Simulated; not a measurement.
# Eu4Ga4Si4, PBE: a self-consistent calculation at fixed positions

Program: an electronic-structure code (development build), plane waves with its own PAW datasets. The cell is a known structure type with other elements put in, at an estimated volume. It was generated, and needn't be a real material.

## Input

Lengths are in Å, energies in eV and positions fractional. Keys for the starting density, mixing and convergence are left out.

```yaml
crystal:
  lattice:
    - [2.133348, 3.695066, 0.0]
    - [-2.133348, 3.695066, 0.0]
    - [0.0, 0.0, 18.049869]
  atoms:
    - { symbol: Eu, position: [0.0, 0.0, 0.0] }
    - { symbol: Eu, position: [0.0, 0.0, 0.5] }
    - { symbol: Eu, position: [0.0, 0.0, 0.25] }
    - { symbol: Eu, position: [0.0, 0.0, 0.75] }
    - { symbol: Ga, position: [0.6667, 0.6666, 0.14673] }
    - { symbol: Ga, position: [0.3334, 0.3333, 0.64673] }
    - { symbol: Ga, position: [0.6667, 0.6666, 0.35327] }
    - { symbol: Ga, position: [0.3333, 0.3333, 0.85327] }
    - { symbol: Si, position: [0.3333, 0.3334, 0.11419] }
    - { symbol: Si, position: [0.6666, 0.6667, 0.61419] }
    - { symbol: Si, position: [0.3333, 0.3334, 0.38581] }
    - { symbol: Si, position: [0.6667, 0.6667, 0.88581] }
kpoints:
  mp_grid: { grid: [5, 5, 1], shift: [0.0, 0.0, 0.0] }
magnetization:
  spin_polarized: false
scf:
  occupations: { method: fermi_dirac }
  lower_state_search: "off"
hamiltonian:
  pseudopotentials: { kind: paw }
  xc: pbe
basis:
  ecutwfc: 420
```

## Result

- Free energy: -52721.5498 eV per cell, -4393.4625 eV per atom (its zero depends on the PAW datasets)
- Energy extrapolated to zero smearing: -52719.8030 eV per cell
- Valence electrons: 136
- k-points at the start of the run: 9
- Spin: not polarised

Electrons near each atom are the smooth valence density's integral over a sphere (radii in Å: Eu 1.40, Ga 1.40, Si 1.40). The spheres may overlap, only waves up to 11 Å⁻¹ are summed, and the values aren't ionic charges.

| Atom | Electrons |
|---|---|
| Eu 1 | 14.67 |
| Eu 2 | 14.67 |
| Eu 3 | 14.73 |
| Eu 4 | 14.73 |
| Ga 5 | 12.12 |
| Ga 6 | 12.12 |
| Ga 7 | 12.12 |
| Ga 8 | 12.12 |
| Si 9 | 3.27 |
| Si 10 | 3.27 |
| Si 11 | 3.27 |
| Si 12 | 3.27 |

Long-wave Fourier components of the smooth valence density, as its integral over the cell times exp(-iG·r), in electrons:

| h k l | d, Å | Re | Im |
|---|---|---|---|
| 0 0 2 | 9.025 | -11.5 | 0.00 |
| 0 0 4 | 4.513 | 5.11 | 0.00 |
| 0 1 0 | 3.695 | 21.4 | -0.01 |
| 1 0 0 | 3.695 | 21.4 | 0.00 |
| 1 1 0 | 3.695 | 21.4 | 0.00 |
| 0 1 1 | 3.620 | 23.8 | 0.01 |
| 0 1 -1 | 3.620 | -23.8 | -0.01 |
| 1 0 1 | 3.620 | 23.8 | -0.01 |
| 1 0 -1 | 3.620 | -23.8 | 0.00 |
| 1 1 1 | 3.620 | -23.8 | -0.01 |
| 1 1 -1 | 3.620 | 23.8 | 0.00 |
| 0 1 2 | 3.420 | 4.83 | 0.00 |
| 0 1 -2 | 3.420 | 4.83 | 0.00 |
| 1 0 2 | 3.420 | 4.83 | 0.01 |

This state isn't known to be the ground state.
